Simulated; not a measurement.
# Co2F4, PBE: a self-consistent calculation at fixed positions

Program: an electronic-structure code (development build), plane waves with its own PAW datasets. The cell is a known structure type with other elements put in, at an estimated volume. It was generated, and needn't be a real material.

## Input

Lengths are in Å, energies in eV and positions fractional. Keys for the starting density, mixing and convergence are left out.

```yaml
crystal:
  lattice:
    - [3.218043, 0.0, 0.0]
    - [0.0, 4.443408, 0.0]
    - [0.523746, 0.0, 4.464628]
  atoms:
    - { symbol: Co, position: [0.0, 0.0, 0.0] }
    - { symbol: Co, position: [0.5, 0.5, 0.5] }
    - { symbol: F, position: [0.9607, 0.2968, 0.2951] }
    - { symbol: F, position: [0.5393, 0.7968, 0.2049] }
    - { symbol: F, position: [0.0393, 0.7032, 0.7049] }
    - { symbol: F, position: [0.4607, 0.2032, 0.7951] }
kpoints:
  mp_grid: { grid: [6, 4, 4], shift: [0.0, 0.0, 0.5] }
magnetization:
  spin_polarized: false
scf:
  occupations: { method: fermi_dirac }
  lower_state_search: "off"
hamiltonian:
  pseudopotentials: { kind: paw }
  xc: pbe
basis:
  ecutwfc: 420
```

## Result

- Free energy: -13482.8768 eV per cell, -2247.1461 eV per atom (its zero depends on the PAW datasets)
- Energy extrapolated to zero smearing: -13482.7551 eV per cell
- Valence electrons: 62
- k-points at the start of the run: 36
- Spin: not polarised

Electrons near each atom are the smooth valence density's integral over a sphere (radii in Å: Co 1.39, F 0.96). The spheres may overlap, only waves up to 11 Å⁻¹ are summed, and the values aren't ionic charges.

| Atom | Electrons |
|---|---|
| Co 1 | 17.25 |
| Co 2 | 17.25 |
| F 3 | 6.74 |
| F 4 | 6.74 |
| F 5 | 6.74 |
| F 6 | 6.74 |

Long-wave Fourier components of the smooth valence density, as the integral over the cell of the density times exp(-iG·r), in electrons:

| h k l | d, Å | Re | Im |
|---|---|---|---|
| 0 1 1 | 3.149 | 27.3 | 0.00 |
| 0 1 -1 | 3.149 | 27.3 | 0.00 |
| 1 0 1 | 2.755 | 23.2 | 0.00 |
| 1 1 0 | 2.595 | 17.6 | 0.00 |
| 1 -1 0 | 2.595 | 17.6 | 0.00 |
| 1 0 -1 | 2.466 | 12.8 | 0.00 |
| 1 1 1 | 2.342 | -17.6 | 0.00 |
| 1 -1 1 | 2.342 | 17.6 | 0.00 |
| 0 0 2 | 2.232 | 6.14 | 0.00 |
| 0 2 0 | 2.222 | 6.33 | 0.00 |
| 1 1 -1 | 2.156 | 14.2 | 0.00 |
| 1 -1 -1 | 2.156 | -14.2 | 0.00 |
| 0 1 2 | 1.995 | 8.19 | 0.00 |
| 0 1 -2 | 1.995 | -8.19 | 0.00 |

This state isn't known to be the ground state. Spin polarisation was switched off, and a magnetic state may lie much lower.
